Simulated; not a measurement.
# YGe2Co2, r2SCAN: a self-consistent calculation at fixed positions

Program: an electronic-structure code (development build), plane waves with its own PAW datasets. The cell is a known structure type with other elements put in, then strained and with its atoms displaced. It was generated, and needn't be a real material.

## Input

Lengths are in Å, energies in eV and positions fractional. Keys for the starting density, mixing and convergence are left out.

```yaml
crystal:
  lattice:
    - [-0.061143, 3.951802, -0.082408]
    - [4.067229, -0.061143, 0.000655]
    - [2.002228, 2.047833, -5.17473]
  atoms:
    - { symbol: "Y", position: [0.00212, 0.020996, 0.994212] }
    - { symbol: Ge, position: [0.420582, 0.388767, 0.232889] }
    - { symbol: Ge, position: [0.605469, 0.660292, 0.773815] }
    - { symbol: Co, position: [0.712095, 0.252735, 0.483531] }
    - { symbol: Co, position: [0.250689, 0.712757, 0.513915] }
kpoints:
  mp_grid: { grid: [5, 5, 4], shift: [0.0, 0.0, 0.0] }
magnetization:
  spin_polarized: false
scf:
  occupations: { method: fermi_dirac }
  lower_state_search: "off"
hamiltonian:
  pseudopotentials: { kind: paw }
  xc: r2scan
basis:
  ecutwfc: 500
```

## Result

- Free energy: -22730.2609 eV per cell, -4546.0522 eV per atom (its zero depends on the PAW datasets)
- Energy extrapolated to zero smearing: -22730.2066 eV per cell
- Valence electrons: 73
- k-points at the start of the run: 51
- Spin: not polarised

Electrons near each atom are the smooth valence density's integral over a sphere (radii in Å: Y 1.40, Ge 1.40, Co 1.39). The spheres may overlap, only waves up to 11 Å⁻¹ are summed, and the values aren't ionic charges.

| Atom | Electrons |
|---|---|
| Y 1 | 8.83 |
| Ge 2 | 13.49 |
| Ge 3 | 13.34 |
| Co 4 | 16.87 |
| Co 5 | 16.73 |

Long-wave Fourier components of the smooth valence density, as its integral over the cell times exp(-iG·r), in electrons:

| h k l | d, Å | Re | Im |
|---|---|---|---|
| 0 0 1 | 5.131 | -19.1 | -0.01 |
| 0 1 1 | 3.781 | -10.4 | 2.63 |
| 0 1 0 | 3.779 | -11.1 | 0.94 |
| 1 0 1 | 3.736 | -1.53 | 2.35 |
| 1 0 0 | 3.635 | -14.8 | 0.99 |
| 1 -1 0 | 2.877 | -0.91 | 1.70 |
| 1 1 1 | 2.790 | -0.88 | -10.9 |
| 1 0 2 | 2.639 | 9.12 | -2.20 |
| 0 1 2 | 2.618 | 13.7 | -1.62 |
| 0 1 -1 | 2.617 | 21.2 | -1.78 |
| 0 0 2 | 2.565 | 9.74 | 1.41 |
| 1 -1 1 | 2.541 | 23.2 | 0.89 |
| 1 0 -1 | 2.534 | 12.3 | -0.62 |
| 1 1 2 | 2.482 | 27.5 | 4.48 |

This state isn't known to be the ground state.
